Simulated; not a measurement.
# Sn2Bi2Cu2, r2SCAN with spin-orbit coupling: a self-consistent calculation at fixed positions

Program: an electronic-structure code (development build), plane waves with its own PAW datasets. The cell is a known structure type with other elements put in, at an estimated volume. It was generated, and needn't be a real material.

## Input

Lengths are in Å, energies in eV and positions fractional. Keys for the starting density, mixing and convergence are left out.

```yaml
crystal:
  lattice:
    - [2.018256, 3.49572, 0.0]
    - [-2.018256, 3.49572, 0.0]
    - [0.0, 0.0, 11.829041]
  atoms:
    - { symbol: Sn, position: [0.0, 0.0, 0.35787] }
    - { symbol: Sn, position: [0.0, 0.0, 0.85787] }
    - { symbol: Bi, position: [0.33333, 0.33334, 0.4737] }
    - { symbol: Bi, position: [0.66667, 0.66666, 0.9737] }
    - { symbol: Cu, position: [0.66667, 0.66666, 0.6437] }
    - { symbol: Cu, position: [0.33333, 0.33334, 0.1437] }
kpoints:
  mp_grid: { grid: [5, 5, 2], shift: [0.0, 0.0, 0.5] }
magnetization:
  noncollinear: true
  spin_orbit: true
scf:
  occupations: { method: fermi_dirac }
hamiltonian:
  pseudopotentials: { kind: paw_fr }
  xc: r2scan
basis:
  ecutwfc: 500
```

## Result

- Free energy: -50065.1780 eV per cell, -8344.1963 eV per atom (its zero depends on the PAW datasets)
- Energy extrapolated to zero smearing: -50065.1390 eV per cell
- Valence electrons: 96
- k-points at the start of the run: 5
- Spin: spinor wavefunctions, with every site's spin moment under 0.01 μB

Electrons near each atom are the smooth valence density's integral over a sphere (radii in Å: Sn 1.40, Bi 1.40, Cu 1.40). The spheres may overlap, only waves up to 11 Å⁻¹ are summed, and the values aren't ionic charges.

| Atom | Electrons |
|---|---|
| Sn 1 | 12.36 |
| Sn 2 | 12.36 |
| Bi 3 | 13.12 |
| Bi 4 | 13.12 |
| Cu 5 | 17.95 |
| Cu 6 | 17.95 |

Long-wave Fourier components of the smooth valence density, as its integral over the cell times exp(-iG·r), in electrons:

| h k l | d, Å | Re | Im |
|---|---|---|---|
| 0 0 2 | 5.915 | 10.2 | -3.03 |
| 1 1 0 | 3.496 | -6.28 | 0.00 |
| 0 1 0 | 3.496 | -6.28 | 0.00 |
| 1 0 0 | 3.496 | -6.28 | 0.00 |
| 1 1 1 | 3.352 | 23.3 | 1.21 |
| 1 1 -1 | 3.352 | -23.3 | 1.21 |
| 0 1 1 | 3.352 | -23.3 | -1.21 |
| 0 1 -1 | 3.352 | 23.3 | -1.21 |
| 1 0 1 | 3.352 | -23.3 | -1.21 |
| 1 0 -1 | 3.352 | 23.3 | -1.21 |
| 1 1 2 | 3.009 | -7.67 | 27.6 |
| 1 1 -2 | 3.009 | -7.67 | -27.6 |
| 0 1 2 | 3.009 | -7.67 | 27.6 |
| 0 1 -2 | 3.009 | -7.67 | -27.6 |

This state isn't known to be the ground state.
